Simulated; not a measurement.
# Cr2O4, r2SCAN +U: a self-consistent calculation at fixed positions

Program: an electronic-structure code (development build), plane waves with its own PAW datasets. The cell is a known structure type with other elements put in, at an estimated volume. It was generated, and needn't be a real material.

## Input

Lengths are in Å, energies in eV and positions fractional. Keys for the starting density, mixing and convergence are left out.

```yaml
crystal:
  lattice:
    - [4.54894855, 0.0, 0.0]
    - [0.0, 4.54894855, 0.0]
    - [0.0, 0.0, 2.99025896]
  atoms:
    - { symbol: Cr, position: [0.0, 0.0, 0.0], spin: 2.0 }
    - { symbol: Cr, position: [0.5, 0.5, 0.5], spin: 2.0 }
    - { symbol: O, position: [0.304, 0.304, 0.0] }
    - { symbol: O, position: [0.696, 0.696, 0.0] }
    - { symbol: O, position: [0.804, 0.196, 0.5] }
    - { symbol: O, position: [0.196, 0.804, 0.5] }
kpoints:
  mp_grid: { grid: [4, 4, 6], shift: [0.5, 0.5, 0.5] }
magnetization:
  spin_polarized: true
scf:
  occupations: { method: fermi_dirac }
hamiltonian:
  pseudopotentials: { kind: paw }
  xc: r2scan
  hubbard:
    projectors: all-electron-ortho-atomic
    sites: [{ species: Cr, l: d, u_eff: 5.36 }]
basis:
  ecutwfc: 500
```

## Result

- Free energy: -9034.7356 eV per cell, -1505.7893 eV per atom (its zero depends on the PAW datasets)
- Energy extrapolated to zero smearing: -9034.6980 eV per cell
- Valence electrons: 52
- k-points at the start of the run: 9
- Spin: collinear
- Total spin moment of the cell: about 4.0 μB

Electrons near each atom are the smooth valence density's integral over a sphere (radii in Å: Cr 1.40, O 0.95). The spheres may overlap, only waves up to 11 Å⁻¹ are summed, and the values aren't ionic charges. The spin moments are the program's own, from other spheres that don't overlap.

| Atom | Electrons | Spin moment, μB |
|---|---|---|
| Cr 1 | 14.15 | 2.39 |
| Cr 2 | 14.15 | 2.39 |
| O 3 | 5.71 | -0.43 |
| O 4 | 5.71 | -0.43 |
| O 5 | 5.71 | -0.43 |
| O 6 | 5.71 | -0.43 |

Long-wave Fourier components of the smooth valence density, as its integral over the cell times exp(-iG·r), in electrons:

| h k l | d, Å | Re | Im |
|---|---|---|---|
| 1 1 0 | 3.217 | 21.2 | 0.00 |
| 1 -1 0 | 3.217 | 21.2 | 0.00 |
| 0 1 1 | 2.499 | 11.0 | 0.00 |
| 0 1 -1 | 2.499 | 11.0 | 0.00 |
| 1 0 1 | 2.499 | 11.0 | 0.00 |
| 1 0 -1 | 2.499 | 11.0 | 0.00 |
| 0 2 0 | 2.275 | 3.93 | 0.00 |
| 2 0 0 | 2.275 | 3.93 | 0.00 |
| 1 1 1 | 2.190 | -12.0 | 0.00 |
| 1 1 -1 | 2.190 | -12.0 | 0.00 |
| 1 -1 1 | 2.190 | 12.0 | 0.00 |
| 1 -1 -1 | 2.190 | 12.0 | 0.00 |
| 1 2 0 | 2.034 | 7.36 | 0.00 |
| 1 -2 0 | 2.034 | -7.36 | 0.00 |

This state isn't known to be the ground state.
